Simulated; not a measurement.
# YPt5, PBE: a self-consistent calculation at fixed positions

Program: an electronic-structure code (development build), plane waves with its own PAW datasets. The cell is a known structure type with other elements put in, at an estimated volume. It was generated, and needn't be a real material.

## Input

Lengths are in Å, energies in eV and positions fractional. Keys for the starting density, mixing and convergence are left out.

```yaml
crystal:
  lattice:
    - [5.389856, 0.0, 0.0]
    - [-2.694928, 4.667753, 0.0]
    - [0.0, 0.0, 4.490851]
  atoms:
    - { symbol: "Y", position: [0.0, 0.0, 0.0] }
    - { symbol: Pt, position: [0.5, 0.0, 0.5] }
    - { symbol: Pt, position: [0.5, 0.5, 0.5] }
    - { symbol: Pt, position: [0.0, 0.5, 0.5] }
    - { symbol: Pt, position: [0.3333, 0.6667, 0.0] }
    - { symbol: Pt, position: [0.6666, 0.3333, 0.0] }
kpoints:
  mp_grid: { grid: [4, 4, 4], shift: [0.0, 0.0, 0.5] }
magnetization:
  spin_polarized: false
scf:
  occupations: { method: cold, width: 0.2966 }
  lower_state_search: "off"
hamiltonian:
  pseudopotentials: { kind: paw }
  xc: pbe
basis:
  ecutwfc: 420
```

## Result

- Free energy: -66467.8549 eV per cell, -11077.9758 eV per atom (its zero depends on the PAW datasets)
- Energy extrapolated to zero smearing: -66467.8619 eV per cell
- Valence electrons: 101
- k-points at the start of the run: 14
- Spin: not polarised

Electrons near each atom are the smooth valence density's integral over a sphere (radii in Å: Y 1.40, Pt 1.40). The spheres may overlap, only waves up to 11 Å⁻¹ are summed, and the values aren't ionic charges.

| Atom | Electrons |
|---|---|
| Y 1 | 8.67 |
| Pt 2 | 17.06 |
| Pt 3 | 17.06 |
| Pt 4 | 17.06 |
| Pt 5 | 17.02 |
| Pt 6 | 17.02 |

Long-wave Fourier components of the smooth valence density, as its integral over the cell times exp(-iG·r), in electrons:

| h k l | d, Å | Re | Im |
|---|---|---|---|
| 0 1 0 | 4.668 | -21.3 | 0.00 |
| 1 0 0 | 4.668 | -21.3 | 0.00 |
| 1 -1 0 | 4.668 | -21.3 | 0.00 |
| 0 0 1 | 4.491 | -6.67 | 0.00 |
| 0 1 1 | 3.236 | 5.59 | 0.00 |
| 0 1 -1 | 3.236 | 5.59 | 0.00 |
| 1 0 1 | 3.236 | 5.59 | 0.00 |
| 1 0 -1 | 3.236 | 5.59 | 0.00 |
| 1 -1 1 | 3.236 | 5.59 | 0.00 |
| 1 -1 -1 | 3.236 | 5.59 | 0.00 |
| 1 1 0 | 2.695 | 14.0 | 0.01 |
| 1 -2 0 | 2.695 | 14.0 | 0.01 |
| 2 -1 0 | 2.695 | 14.0 | 0.01 |
| 0 2 0 | 2.334 | 19.8 | 0.00 |

This state isn't known to be the ground state.
